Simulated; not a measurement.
# Cu2Na2Te2, HSE06: a self-consistent calculation at fixed positions

Program: an electronic-structure code (development build), plane waves with its own PAW datasets. The cell is strained, with displaced atoms. It was generated, and needn't be a real material.

## Input

Lengths are in Å, energies in eV and positions fractional. Keys for the starting density, mixing and convergence are left out.

```yaml
crystal:
  lattice:
    - [4.321963, 0.057204, -0.083495]
    - [0.057204, 4.614679, 0.057248]
    - [-0.135537, 0.09293, 7.11851]
  atoms:
    - { symbol: Cu, position: [0.701487, 0.24452, 0.479337] }
    - { symbol: Cu, position: [0.205369, 0.766749, 0.467941] }
    - { symbol: Na, position: [0.289946, 0.165072, 0.165285] }
    - { symbol: Na, position: [0.739813, 0.779937, 0.799145] }
    - { symbol: Te, position: [0.239752, 0.277806, 0.760293] }
    - { symbol: Te, position: [0.751582, 0.745356, 0.285961] }
kpoints:
  mp_grid: { grid: [3, 2, 2], shift: [0, 0, 0] }
magnetization:
  spin_polarized: false
scf:
  occupations: { method: fermi_dirac, width: 0.0154 }
hamiltonian:
  pseudopotentials: { kind: paw }
  xc: hse06
basis:
  ecutwfc: 420
```

## Result

The hybrid ran on the mesh above. Its free energy and density were then corrected to a 4×4×3 mesh, by adding the change that a PBE run showed between the two meshes.

- Free energy: -30193.2322 eV per cell, -5032.2054 eV per atom (its zero depends on the PAW datasets)
- Valence electrons: 88
- k-points at the start of the run: 8
- Spin: not polarised

Electrons near each atom are the smooth valence density's integral over a sphere (radii in Å: Cu 1.40, Na 1.40, Te 1.40). The spheres may overlap, only waves up to 11 Å⁻¹ are summed, and the values aren't ionic charges.

| Atom | Electrons |
|---|---|
| Cu 1 | 18.31 |
| Cu 2 | 18.52 |
| Na 3 | 8.33 |
| Na 4 | 8.27 |
| Te 5 | 14.16 |
| Te 6 | 14.32 |

Long-wave Fourier components of the smooth valence density, as the integral over the cell of the density times exp(-iG·r), in electrons:

| h k l | d, Å | Re | Im |
|---|---|---|---|
| 0 0 1 | 7.113 | -31.0 | -4.75 |
| 0 1 0 | 4.612 | 5.14 | 0.98 |
| 1 0 0 | 4.319 | -1.84 | 0.10 |
| 0 1 1 | 3.917 | 11.4 | -8.05 |
| 0 1 -1 | 3.824 | -11.1 | -0.02 |
| 1 0 -1 | 3.757 | -8.73 | -6.12 |
| 1 0 1 | 3.629 | 7.10 | -3.13 |
| 0 0 2 | 3.556 | -0.18 | 14.2 |
| 1 1 0 | 3.195 | -4.13 | 7.50 |
| 1 -1 0 | 3.112 | 2.31 | -10.8 |
| 1 1 -1 | 2.926 | -28.8 | -2.29 |
| 1 1 1 | 2.903 | -33.5 | -13.4 |
| 1 -1 -1 | 2.900 | 39.3 | 1.02 |
| 0 1 2 | 2.853 | -12.2 | -4.37 |

This state isn't known to be the ground state.
